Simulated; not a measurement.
# Mn2P, a composed functional: a self-consistent calculation at fixed positions

Program: an electronic-structure code (development build), plane waves with its own PAW datasets. The system is an isolated atom, molecule or cluster in a periodic box.

## Input

Lengths are in Å, energies in eV and positions fractional. Keys for the starting density, mixing and convergence are left out.

```yaml
crystal:
  lattice:
    - [10.371712, 0.0, 0.0]
    - [0.0, 12.455472, 0.0]
    - [0.0, 0.0, 12.440981]
  atoms:
    - { symbol: Mn, position: [0.483681541, 0.597236814, 0.572903891], spin: 4.5 }
    - { symbol: P, position: [0.516318459, 0.402763186, 0.596767684] }
    - { symbol: Mn, position: [0.508556804, 0.440144868, 0.403232316], spin: 4.5 }
kpoints:
  mp_grid: { grid: [1, 1, 1], shift: [0.0, 0.0, 0.0] }
magnetization:
  spin_polarized: true
scf:
  occupations: { method: gaussian, width: 0.0452 }
hamiltonian:
  pseudopotentials: { kind: paw }
  xc: { exchange: { pbe: 0.51, slater: 0.49 }, correlation: lyp }
basis:
  ecutwfc: 420
```

## Result

- Free energy: -8443.0185 eV per cell, -2814.3395 eV per atom (its zero depends on the PAW datasets)
- Energy extrapolated to zero smearing: -8443.0185 eV per cell
- Valence electrons: 35
- k-points at the start of the run: 1
- Spin: collinear
- Total spin moment of the cell: about 9.0 μB

Electrons near each atom are the smooth valence density's integral over a sphere (radii in Å: Mn 1.40, P 1.39). The spheres may overlap, only waves up to 11 Å⁻¹ are summed, and the values aren't ionic charges. The spin moments are the program's own, from other spheres that don't overlap.

| Atom | Electrons | Spin moment, μB |
|---|---|---|
| Mn 1 | 13.78 | 4.02 |
| P 2 | 4.12 | -0.13 |
| Mn 3 | 13.79 | 4.00 |

Long-wave Fourier components of the smooth valence density, as its integral over the cell times exp(-iG·r), in electrons:

| h k l | d, Å | Re | Im |
|---|---|---|---|
| 0 1 0 | 12.456 | -29.4 | 0.10 |
| 0 0 1 | 12.441 | -29.0 | 1.00 |
| 1 0 0 | 10.372 | -33.2 | -0.20 |
| 0 1 1 | 8.802 | 19.5 | -0.62 |
| 0 1 -1 | 8.802 | 29.2 | -0.86 |
| 1 1 0 | 7.970 | 29.3 | -0.17 |
| 1 -1 0 | 7.970 | 26.6 | 0.35 |
| 1 0 1 | 7.966 | 28.3 | -0.47 |
| 1 0 -1 | 7.966 | 26.7 | 1.02 |
| 1 1 1 | 6.711 | -20.2 | 0.70 |
| 1 1 -1 | 6.711 | -28.4 | 0.66 |
| 1 -1 1 | 6.711 | -27.6 | -1.62 |
| 1 -1 -1 | 6.711 | -16.6 | -0.40 |
| 0 2 0 | 6.228 | 16.0 | 0.35 |

This state isn't known to be the ground state.
